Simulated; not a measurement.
# Tm4Pb2Mn4, r2SCAN: a self-consistent calculation at fixed positions

Program: an electronic-structure code (development build), plane waves with its own PAW datasets. The cell is a known structure type with other elements put in, then strained and with its atoms displaced. It was generated, and needn't be a real material.

## Input

Lengths are in Å, energies in eV and positions fractional. Keys for the starting density, mixing and convergence are left out.

```yaml
crystal:
  lattice:
    - [7.60775, 0.005274, 0.06462]
    - [0.005274, 7.720138, 0.017934]
    - [0.03012, 0.008359, 3.527752]
  atoms:
    - { symbol: Tm, position: [0.190515, 0.662746, 0.467255] }
    - { symbol: Tm, position: [0.32225, 0.206217, 0.538335] }
    - { symbol: Tm, position: [0.874354, 0.340866, 0.57262] }
    - { symbol: Tm, position: [0.653702, 0.837165, 0.496732] }
    - { symbol: Pb, position: [0.992478, 0.974911, 0.984097] }
    - { symbol: Pb, position: [0.493977, 0.53386, 0.938778] }
    - { symbol: Mn, position: [0.375856, 0.874874, 0.016895] }
    - { symbol: Mn, position: [0.146469, 0.392194, 0.004179] }
    - { symbol: Mn, position: [0.593026, 0.150744, 0.039578] }
    - { symbol: Mn, position: [0.880693, 0.647058, 0.961905] }
kpoints:
  mp_grid: { grid: [3, 3, 5], shift: [0.5, 0.5, 0.0] }
magnetization:
  spin_polarized: false
scf:
  occupations: { method: fermi_dirac }
  lower_state_search: standard
hamiltonian:
  pseudopotentials: { kind: paw }
  xc: r2scan
basis:
  ecutwfc: 500
```

## Result

- Free energy: -91138.3295 eV per cell, -9113.8329 eV per atom (its zero depends on the PAW datasets)
- Energy extrapolated to zero smearing: -91137.6410 eV per cell
- Valence electrons: 180
- k-points at the start of the run: 23
- Spin: not polarised

Electrons near each atom are the smooth valence density's integral over a sphere (radii in Å: Tm 1.40, Pb 1.40, Mn 1.40). The spheres may overlap, only waves up to 11 Å⁻¹ are summed, and the values aren't ionic charges.

| Atom | Electrons |
|---|---|
| Tm 1 | 21.11 |
| Tm 2 | 21.10 |
| Tm 3 | 20.98 |
| Tm 4 | 21.04 |
| Pb 5 | 12.14 |
| Pb 6 | 12.21 |
| Mn 7 | 14.46 |
| Mn 8 | 14.67 |
| Mn 9 | 14.29 |
| Mn 10 | 14.38 |

Long-wave Fourier components of the smooth valence density, as its integral over the cell times exp(-iG·r), in electrons:

| h k l | d, Å | Re | Im |
|---|---|---|---|
| 0 1 0 | 7.720 | -6.95 | 3.52 |
| 1 0 0 | 7.607 | -1.61 | -10.0 |
| 1 1 0 | 5.422 | -27.8 | 4.68 |
| 1 -1 0 | 5.415 | -18.1 | 9.64 |
| 0 2 0 | 3.860 | -26.1 | 6.75 |
| 2 0 0 | 3.804 | -9.34 | 5.96 |
| 0 0 1 | 3.527 | -4.35 | 10.4 |
| 1 2 0 | 3.444 | -10.1 | 9.42 |
| 1 -2 0 | 3.440 | 21.2 | -3.53 |
| 2 1 0 | 3.414 | 23.2 | -7.37 |
| 2 -1 0 | 3.410 | -12.8 | -0.53 |
| 1 0 1 | 3.221 | -7.20 | 7.05 |
| 0 1 1 | 3.214 | 11.7 | -3.60 |
| 0 1 -1 | 3.203 | -5.60 | 10.7 |

This state isn't known to be the ground state.
